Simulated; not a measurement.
# Co4F8, PBE: a self-consistent calculation at fixed positions

Program: an electronic-structure code (development build), plane waves with its own PAW datasets. The cell is a slab in vacuum. It was generated, and needn't be a real material.

## Input

Lengths are in Å, energies in eV and positions fractional. Keys for the starting density, mixing and convergence are left out.

```yaml
crystal:
  lattice:
    - [3.247245, 0.0, 0.0]
    - [-0.001293, 4.794104, 0.0]
    - [0.0, 0.0, 25.60737961]
  atoms:
    - { symbol: Co, position: [0.966246, 0.007838, 0.39170074] }
    - { symbol: Co, position: [0.003377, 0.028611, 0.57161247] }
    - { symbol: Co, position: [0.493347, 0.514151, 0.47837369] }
    - { symbol: Co, position: [0.547479, 0.508967, 0.66806444] }
    - { symbol: F, position: [0.02038, 0.284657, 0.44427386] }
    - { symbol: F, position: [0.054594, 0.263783, 0.62997479] }
    - { symbol: F, position: [0.487988, 0.191823, 0.34752565] }
    - { symbol: F, position: [0.481298, 0.231518, 0.5355109] }
    - { symbol: F, position: [0.030767, 0.703431, 0.33193557] }
    - { symbol: F, position: [0.023257, 0.678429, 0.51521362] }
    - { symbol: F, position: [0.480424, 0.840715, 0.42362473] }
    - { symbol: F, position: [0.526278, 0.831708, 0.60900115] }
kpoints:
  mp_grid: { grid: [6, 4, 1], shift: [0.5, 0.0, 0.0] }
magnetization:
  spin_polarized: false
scf:
  occupations: { method: cold, width: 0.0109 }
  lower_state_search: "off"
hamiltonian:
  pseudopotentials: { kind: paw }
  xc: pbe
efield:
  axis: 3
  dipole_correction: true
  amplitude: -0.186
basis:
  ecutwfc: 420
```

## Result

- Free energy: -26959.8976 eV per cell, -2246.6581 eV per atom (its zero depends on the PAW datasets)
- Energy extrapolated to zero smearing: -26959.8978 eV per cell
- Valence electrons: 124
- k-points at the start of the run: 12
- Spin: not polarised

Electrons near each atom are the smooth valence density's integral over a sphere (radii in Å: Co 1.39, F 0.96). The spheres may overlap, only waves up to 11 Å⁻¹ are summed, and the values aren't ionic charges.

| Atom | Electrons |
|---|---|
| Co 1 | 16.50 |
| Co 2 | 16.48 |
| Co 3 | 16.44 |
| Co 4 | 15.88 |
| F 5 | 6.69 |
| F 6 | 6.67 |
| F 7 | 6.51 |
| F 8 | 6.68 |
| F 9 | 6.46 |
| F 10 | 6.67 |
| F 11 | 6.68 |
| F 12 | 6.65 |

Long-wave Fourier components of the smooth valence density, as the integral over the cell of the density times exp(-iG·r), in electrons:

| h k l | d, Å | Re | Im |
|---|---|---|---|
| 0 0 1 | 25.607 | -97.5 | 3.41 |
| 0 0 2 | 12.804 | 38.4 | -2.06 |
| 0 0 3 | 8.536 | 10.8 | -2.99 |
| 0 0 4 | 6.402 | -23.5 | 6.11 |
| 0 0 5 | 5.122 | 7.38 | -3.66 |
| 0 1 0 | 4.794 | 2.63 | -3.23 |
| 0 1 1 | 4.712 | -1.80 | -10.4 |
| 0 1 -1 | 4.712 | -7.60 | 16.8 |
| 0 1 2 | 4.490 | 1.66 | 9.23 |
| 0 1 -2 | 4.490 | 8.69 | -14.0 |
| 0 0 6 | 4.268 | 9.56 | -1.95 |
| 0 1 3 | 4.180 | 7.56 | 6.19 |
| 0 1 -3 | 4.180 | 3.53 | -6.42 |
| 0 1 4 | 3.837 | -27.7 | -22.6 |

This state isn't known to be the ground state. Spin polarisation was switched off, and a magnetic state may lie much lower.
